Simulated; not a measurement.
# Cs4Ga3P3, a composed functional: a self-consistent calculation at fixed positions

Program: an electronic-structure code (development build), plane waves with its own PAW datasets. The cell is a crystal's, with a point defect. It was generated, and needn't be a real material.

## Input

Lengths are in Å, energies in eV and positions fractional. Keys for the starting density, mixing and convergence are left out.

```yaml
crystal:
  lattice:
    - [-0.015173, 0.106869, 6.25134]
    - [6.907483, -3.559973, 3.045609]
    - [6.971751, 3.653512, -3.079702]
  atoms:
    - { symbol: Cs, position: [0.330042, 0.014355, 0.688686] }
    - { symbol: Cs, position: [0.680045, 0.972476, 0.320719] }
    - { symbol: Cs, position: [0.183189, 0.67555, 0.025945] }
    - { symbol: Cs, position: [0.852358, 0.318986, 0.983581] }
    - { symbol: Ga, position: [0.232447, 0.50623, 0.487176] }
    - { symbol: Ga, position: [0.750135, 0.503567, 0.485842] }
    - { symbol: Ga, position: [0.330041, 0.757695, 0.429413] }
    - { symbol: P, position: [0.643727, 0.269201, 0.557878] }
    - { symbol: P, position: [0.177378, 0.420023, 0.764043] }
    - { symbol: P, position: [0.85615, 0.568708, 0.253177] }
kpoints:
  mp_grid: { grid: [4, 3, 3], shift: [0.5, 0.5, 0.0] }
magnetization:
  spin_polarized: false
scf:
  occupations: { method: gaussian, width: 0.0977 }
  lower_state_search: "off"
hamiltonian:
  pseudopotentials: { kind: paw }
  xc: { exchange: { pbe: 0.4, rpbe: 0.6 }, correlation: vwn5 }
basis:
  ecutwfc: 420
```

## Result

- Free energy: -36746.1153 eV per cell, -3674.6115 eV per atom (its zero depends on the PAW datasets)
- Energy extrapolated to zero smearing: -36746.1055 eV per cell
- Valence electrons: 90
- k-points at the start of the run: 18
- Spin: not polarised

Electrons near each atom are the smooth valence density's integral over a sphere (radii in Å: Cs 1.40, Ga 1.40, P 1.39). The spheres may overlap, only waves up to 11 Å⁻¹ are summed, and the values aren't ionic charges.

| Atom | Electrons |
|---|---|
| Cs 1 | 6.73 |
| Cs 2 | 6.73 |
| Cs 3 | 6.73 |
| Cs 4 | 6.74 |
| Ga 5 | 12.61 |
| Ga 6 | 12.51 |
| Ga 7 | 12.08 |
| P 8 | 4.63 |
| P 9 | 4.50 |
| P 10 | 4.77 |

Long-wave Fourier components of the smooth valence density, as its integral over the cell times exp(-iG·r), in electrons:

| h k l | d, Å | Re | Im |
|---|---|---|---|
| 0 1 1 | 6.939 | 25.8 | -6.07 |
| 0 0 1 | 6.509 | -29.9 | -5.89 |
| 0 1 0 | 6.436 | -23.5 | 8.54 |
| 1 0 -1 | 5.709 | 4.52 | 4.41 |
| 1 1 0 | 5.686 | 5.08 | -4.19 |
| 1 0 0 | 4.834 | -1.99 | -7.66 |
| 1 1 -1 | 4.673 | -4.55 | 5.78 |
| 1 1 1 | 3.976 | -0.56 | 0.18 |
| 1 -1 -1 | 3.958 | -0.73 | -4.60 |
| 0 1 2 | 3.934 | -33.6 | 2.14 |
| 1 0 -2 | 3.899 | -0.13 | -1.60 |
| 0 2 1 | 3.886 | -20.7 | 1.20 |
| 1 2 0 | 3.854 | -1.27 | 5.92 |
| 1 -1 -2 | 3.727 | -3.07 | 7.69 |

This state isn't known to be the ground state.
